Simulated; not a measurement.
# SmSb, HSE06: a self-consistent calculation at fixed positions

Program: an electronic-structure code (development build), plane waves with its own PAW datasets. The cell is a known structure type with other elements put in, at an estimated volume. It was generated, and needn't be a real material.

## Input

Lengths are in Å, energies in eV and positions fractional. Keys for the starting density, mixing and convergence are left out.

```yaml
crystal:
  lattice:
    - [0.0, 3.226189, 3.226189]
    - [3.226189, 0.0, 3.226189]
    - [3.226189, 3.226189, 0.0]
  atoms:
    - { symbol: Sm, position: [0.0, 0.0, 0.0], spin: 5.0 }
    - { symbol: Sb, position: [0.5, 0.5, 0.5] }
kpoints:
  mp_grid: { grid: [3, 3, 3], shift: [0, 0, 0] }
magnetization:
  spin_polarized: true
scf:
  occupations: { method: fermi_dirac }
hamiltonian:
  pseudopotentials: { kind: paw }
  xc: hse06
basis:
  ecutwfc: 420
```

## Result

The hybrid ran on the mesh above. Its free energy and density were then corrected to a 5×5×5 mesh, by adding the change that a PBE run showed between the two meshes.

- Free energy: -14737.4537 eV per cell, -7368.7268 eV per atom (its zero depends on the PAW datasets)
- Valence electrons: 31
- Spin: collinear
- Total spin moment of the cell: about 5.2 μB

Electrons near each atom are the smooth valence density's integral over a sphere (radii in Å: Sm 1.40, Sb 1.40). The spheres may overlap, only waves up to 11 Å⁻¹ are summed, and the values aren't ionic charges. The spin moments are the program's own, from other spheres that don't overlap.

| Atom | Electrons | Spin moment, μB |
|---|---|---|
| Sm 1 | 13.52 | 5.31 |
| Sb 2 | 13.24 | -0.09 |

Long-wave Fourier components of the smooth valence density, as its integral over the cell times exp(-iG·r), in electrons:

| h k l | d, Å | Re | Im |
|---|---|---|---|
| 0 0 1 | 3.725 | -0.23 | 0.00 |
| 0 1 0 | 3.725 | -0.23 | 0.00 |
| 1 0 0 | 3.725 | -0.23 | 0.00 |
| 1 1 1 | 3.725 | -0.23 | 0.00 |
| 0 1 1 | 3.226 | 18.6 | 0.00 |
| 1 0 1 | 3.226 | 18.6 | 0.00 |
| 1 1 0 | 3.226 | 18.6 | 0.00 |
| 1 2 1 | 2.281 | 13.0 | 0.00 |
| 2 1 1 | 2.281 | 13.1 | 0.00 |
| 0 1 -1 | 2.281 | 13.1 | 0.00 |
| 1 0 -1 | 2.281 | 13.1 | 0.00 |
| 1 1 2 | 2.281 | 13.1 | 0.00 |
| 1 -1 0 | 2.281 | 13.1 | 0.00 |
| 0 1 2 | 1.946 | -0.67 | 0.00 |

This state isn't known to be the ground state. A hybrid can settle in a wrong state on a partly filled d or f shell, so these values are doubtful.
